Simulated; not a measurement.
# CuCd2P2O8, r2SCAN: a self-consistent calculation at fixed positions

Program: an electronic-structure code (development build), plane waves with its own PAW datasets. The cell is strained, with displaced atoms. It was generated, and needn't be a real material.

## Input

Lengths are in Å, energies in eV and positions fractional. Keys for the starting density, mixing and convergence are left out.

```yaml
crystal:
  lattice:
    - [4.768228, 0.098962, -0.007122]
    - [2.011591, 5.405762, -0.016534]
    - [0.454747, 1.817999, 6.315829]
  atoms:
    - { symbol: Cu, position: [0.03051, 0.992509, 0.011531] }
    - { symbol: Cd, position: [0.32065, 0.270867, 0.307266] }
    - { symbol: Cd, position: [0.66554, 0.743149, 0.680177] }
    - { symbol: P, position: [0.377719, 0.298463, 0.787431] }
    - { symbol: P, position: [0.621229, 0.679761, 0.230143] }
    - { symbol: O, position: [0.80977, 0.389641, 0.313046] }
    - { symbol: O, position: [0.207386, 0.574335, 0.675071] }
    - { symbol: O, position: [0.299499, 0.694718, 0.161412] }
    - { symbol: O, position: [0.74202, 0.31399, 0.835366] }
    - { symbol: O, position: [0.211247, 0.207609, 0.003411] }
    - { symbol: O, position: [0.798041, 0.767178, 0.99008] }
    - { symbol: O, position: [0.388977, 0.127451, 0.640291] }
    - { symbol: O, position: [0.630986, 0.87748, 0.385503] }
kpoints:
  mp_grid: { grid: [4, 4, 3], shift: [0.0, 0.5, 0.0] }
magnetization:
  spin_polarized: false
scf:
  occupations: { method: fermi_dirac, width: 0.0105 }
  lower_state_search: "off"
hamiltonian:
  pseudopotentials: { kind: paw }
  xc: r2scan
basis:
  ecutwfc: 500
```

## Result

- Free energy: -29234.0292 eV per cell, -2248.7715 eV per atom (its zero depends on the PAW datasets)
- Energy extrapolated to zero smearing: -29234.0284 eV per cell
- Valence electrons: 117
- k-points at the start of the run: 24
- Spin: not polarised

Electrons near each atom are the smooth valence density's integral over a sphere (radii in Å: Cu 1.40, Cd 1.40, P 1.39, O 0.95). The spheres may overlap, only waves up to 11 Å⁻¹ are summed, and the values aren't ionic charges.

| Atom | Electrons |
|---|---|
| Cu 1 | 19.66 |
| Cd 2 | 18.74 |
| Cd 3 | 19.10 |
| P 4 | 8.49 |
| P 5 | 7.71 |
| O 6 | 5.87 |
| O 7 | 5.93 |
| O 8 | 5.90 |
| O 9 | 5.67 |
| O 10 | 5.93 |
| O 11 | 5.72 |
| O 12 | 5.97 |
| O 13 | 5.85 |

Long-wave Fourier components of the smooth valence density, as the integral over the cell of the density times exp(-iG·r), in electrons:

| h k l | d, Å | Re | Im |
|---|---|---|---|
| 0 0 1 | 6.321 | 9.55 | -1.02 |
| 0 1 0 | 5.160 | 8.22 | -0.14 |
| 0 1 1 | 4.670 | -1.00 | -0.45 |
| 1 0 0 | 4.432 | -6.31 | -3.28 |
| 1 1 0 | 4.199 | -19.6 | -3.54 |
| 1 1 1 | 3.852 | 30.6 | -6.25 |
| 1 0 -1 | 3.687 | 42.6 | -2.15 |
| 1 0 1 | 3.573 | 8.63 | -6.12 |
| 0 1 -1 | 3.551 | 30.5 | -0.46 |
| 1 1 -1 | 3.226 | 21.7 | -1.14 |
| 0 0 2 | 3.160 | -9.07 | -3.56 |
| 0 1 2 | 3.098 | 49.9 | 2.12 |
| 1 -1 0 | 2.884 | 34.4 | -0.45 |
| 1 -1 -1 | 2.816 | 15.7 | -4.33 |

This state isn't known to be the ground state.
